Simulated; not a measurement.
# Zr2F2Rh2, PBE with spin-orbit coupling: a self-consistent calculation at fixed positions

Program: an electronic-structure code (development build), plane waves with its own PAW datasets. The cell is a known structure type with other elements put in, at an estimated volume. It was generated, and needn't be a real material.

## Input

Lengths are in Å, energies in eV and positions fractional. Keys for the starting density, mixing and convergence are left out.

```yaml
crystal:
  lattice:
    - [3.567515, 0.0, 0.0]
    - [0.0, 3.567515, 0.0]
    - [0.0, 0.0, 8.037043]
  atoms:
    - { symbol: Zr, position: [0.0, 0.5, 0.27] }
    - { symbol: Zr, position: [0.5, 0.0, 0.73] }
    - { symbol: F, position: [0.0, 0.5, 0.625] }
    - { symbol: F, position: [0.5, 0.0, 0.375] }
    - { symbol: Rh, position: [0.0, 0.0, 0.0], spin: 1, spin_axis: [0.0, 0.0, 1.0] }
    - { symbol: Rh, position: [0.5, 0.5, 0.0], spin: 1, spin_axis: [0.0, 0.0, 1.0] }
kpoints:
  mp_grid: { grid: [5, 5, 3], shift: [0.5, 0.5, 0.5] }
magnetization:
  noncollinear: true
  spin_orbit: true
scf:
  occupations: { method: fermi_dirac }
hamiltonian:
  pseudopotentials: { kind: paw_fr }
  xc: pbe
basis:
  ecutwfc: 420
```

## Result

- Free energy: -22797.6590 eV per cell, -3799.6098 eV per atom (its zero depends on the PAW datasets)
- Energy extrapolated to zero smearing: -22797.5847 eV per cell
- Valence electrons: 72
- k-points at the start of the run: 12
- Spin: spinor wavefunctions, with every site's spin moment under 0.01 μB

Electrons near each atom are the smooth valence density's integral over a sphere (radii in Å: Zr 1.40, F 0.96, Rh 1.40). The spheres may overlap, only waves up to 11 Å⁻¹ are summed, and the values aren't ionic charges.

| Atom | Electrons |
|---|---|
| Zr 1 | 9.89 |
| Zr 2 | 9.89 |
| F 3 | 6.64 |
| F 4 | 6.64 |
| Rh 5 | 16.52 |
| Rh 6 | 16.52 |

Long-wave Fourier components of the smooth valence density, as its integral over the cell times exp(-iG·r), in electrons:

| h k l | d, Å | Re | Im |
|---|---|---|---|
| 0 0 1 | 8.037 | 19.7 | 0.00 |
| 0 0 2 | 4.019 | 10.8 | 0.00 |
| 0 1 1 | 3.261 | 0.00 | 4.75 |
| 0 1 -1 | 3.261 | 0.00 | -4.75 |
| 1 0 1 | 3.261 | 0.00 | -4.75 |
| 1 0 -1 | 3.261 | 0.00 | 4.75 |
| 0 0 3 | 2.679 | 29.7 | 0.00 |
| 0 1 2 | 2.668 | 0.00 | 7.79 |
| 0 1 -2 | 2.668 | 0.00 | -7.79 |
| 1 0 2 | 2.668 | 0.00 | -7.79 |
| 1 0 -2 | 2.668 | 0.00 | 7.79 |
| 1 1 0 | 2.523 | -1.27 | 0.00 |
| 1 -1 0 | 2.523 | -1.27 | 0.00 |
| 1 1 1 | 2.407 | 24.9 | 0.00 |

This state isn't known to be the ground state.
